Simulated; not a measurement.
# YGe2Rh2, r2SCAN with spin-orbit coupling: a self-consistent calculation at fixed positions

Program: an electronic-structure code (development build), plane waves with its own PAW datasets. The cell matches entry 1538025 of the Crystallography Open Database, at 1.022 times its volume per atom.

## Input

Lengths are in Å, energies in eV and positions fractional. Keys for the starting density, mixing and convergence are left out.

```yaml
crystal:
  lattice:
    - [0.0, 4.132719, 0.0]
    - [4.132719, 0.0, 0.0]
    - [2.066359, 2.066359, -5.140466]
  atoms:
    - { symbol: "Y", position: [0.0, 0.0, 0.0] }
    - { symbol: Ge, position: [0.378, 0.378, 0.244] }
    - { symbol: Ge, position: [0.622, 0.622, 0.756] }
    - { symbol: Rh, position: [0.75, 0.25, 0.5] }
    - { symbol: Rh, position: [0.25, 0.75, 0.5] }
kpoints:
  mp_grid: { grid: [5, 5, 4], shift: [0.5, 0.5, 0.5] }
magnetization:
  noncollinear: true
  spin_orbit: true
scf:
  occupations: { method: fermi_dirac }
hamiltonian:
  pseudopotentials: { kind: paw_fr }
  xc: r2scan
basis:
  ecutwfc: 500
```

## Result

- Free energy: -25277.0298 eV per cell, -5055.4060 eV per atom (its zero depends on the PAW datasets)
- Energy extrapolated to zero smearing: -25276.9883 eV per cell
- Valence electrons: 73
- k-points at the start of the run: 30
- Spin: spinor wavefunctions, with every site's spin moment under 0.01 μB

Electrons near each atom are the smooth valence density's integral over a sphere (radii in Å: Y 1.40, Ge 1.40, Rh 1.40). The spheres may overlap, only waves up to 11 Å⁻¹ are summed, and the values aren't ionic charges.

| Atom | Electrons |
|---|---|
| Y 1 | 8.87 |
| Ge 2 | 13.44 |
| Ge 3 | 13.44 |
| Rh 4 | 16.49 |
| Rh 5 | 16.49 |

Long-wave Fourier components of the smooth valence density, as its integral over the cell times exp(-iG·r), in electrons:

| h k l | d, Å | Re | Im |
|---|---|---|---|
| 0 0 1 | 5.141 | -19.8 | 0.00 |
| 0 1 0 | 3.834 | -9.13 | 0.00 |
| 0 1 1 | 3.834 | -9.13 | 0.00 |
| 1 0 0 | 3.834 | -9.13 | 0.00 |
| 1 0 1 | 3.834 | -9.13 | 0.00 |
| 1 1 1 | 2.922 | 3.05 | 0.00 |
| 1 -1 0 | 2.922 | 3.05 | 0.00 |
| 0 1 -1 | 2.638 | 16.3 | 0.00 |
| 1 0 2 | 2.638 | 16.3 | 0.00 |
| 1 0 -1 | 2.638 | 16.3 | 0.00 |
| 0 1 2 | 2.638 | 16.3 | 0.00 |
| 0 0 2 | 2.570 | 5.03 | 0.00 |
| 1 1 0 | 2.541 | 23.1 | 0.00 |
| 1 1 2 | 2.541 | 23.1 | 0.00 |

This state isn't known to be the ground state.
